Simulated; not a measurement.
# La2SbMnBr6, PBE: a self-consistent calculation at fixed positions

Program: an electronic-structure code (development build), plane waves with its own PAW datasets. The cell is a known structure type with other elements put in, at an estimated volume. It was generated, and needn't be a real material.

## Input

Lengths are in Å, energies in eV and positions fractional. Keys for the starting density, mixing and convergence are left out.

```yaml
crystal:
  lattice:
    - [0.0, 6.865717, 0.0]
    - [6.865717, 0.0, 0.0]
    - [3.432858, 3.432858, -4.993983]
  atoms:
    - { symbol: La, position: [0.258, 0.758, 0.484] }
    - { symbol: La, position: [0.758, 0.258, 0.484] }
    - { symbol: Sb, position: [0.001, 0.001, 0.998] }
    - { symbol: Mn, position: [0.496, 0.496, 0.008] }
    - { symbol: Br, position: [0.767, 0.767, 0.466] }
    - { symbol: Br, position: [0.232, 0.232, 0.536] }
    - { symbol: Br, position: [0.263, 0.263, 0.956] }
    - { symbol: Br, position: [0.263, 0.781, 0.956] }
    - { symbol: Br, position: [0.781, 0.781, 0.956] }
    - { symbol: Br, position: [0.781, 0.263, 0.956] }
kpoints:
  mp_grid: { grid: [3, 3, 4], shift: [0.0, 0.0, 0.0] }
magnetization:
  spin_polarized: false
scf:
  occupations: { method: fermi_dirac }
  lower_state_search: "off"
hamiltonian:
  pseudopotentials: { kind: paw }
  xc: pbe
basis:
  ecutwfc: 420
```

## Result

- Free energy: -39577.9112 eV per cell, -3957.7911 eV per atom (its zero depends on the PAW datasets)
- Energy extrapolated to zero smearing: -39577.6897 eV per cell
- Valence electrons: 94
- k-points at the start of the run: 14
- Spin: not polarised

Electrons near each atom are the smooth valence density's integral over a sphere (radii in Å: La 1.40, Sb 1.40, Mn 1.40, Br 1.40). The spheres may overlap, only waves up to 11 Å⁻¹ are summed, and the values aren't ionic charges.

| Atom | Electrons |
|---|---|
| La 1 | 8.20 |
| La 2 | 8.20 |
| Sb 3 | 14.14 |
| Mn 4 | 14.53 |
| Br 5 | 6.34 |
| Br 6 | 6.41 |
| Br 7 | 6.38 |
| Br 8 | 6.38 |
| Br 9 | 6.38 |
| Br 10 | 6.38 |

Long-wave Fourier components of the smooth valence density, as its integral over the cell times exp(-iG·r), in electrons:

| h k l | d, Å | Re | Im |
|---|---|---|---|
| 0 1 0 | 5.658 | 1.47 | -0.60 |
| 0 1 1 | 5.658 | 1.47 | 0.60 |
| 1 0 0 | 5.658 | 1.47 | -0.60 |
| 1 0 1 | 5.658 | 1.47 | 0.60 |
| 0 0 1 | 4.994 | 20.2 | 3.66 |
| 1 1 1 | 4.855 | 20.6 | 0.00 |
| 1 -1 0 | 4.855 | 20.6 | 0.00 |
| 1 1 2 | 3.481 | 24.2 | 0.58 |
| 1 1 0 | 3.481 | 24.2 | -0.58 |
| 1 -1 1 | 3.481 | 24.2 | 0.58 |
| 1 -1 -1 | 3.481 | 24.2 | -0.58 |
| 0 2 1 | 3.433 | 23.9 | 0.00 |
| 2 0 1 | 3.433 | 23.9 | 0.00 |
| 0 1 2 | 2.996 | -2.88 | 1.23 |

This state isn't known to be the ground state.
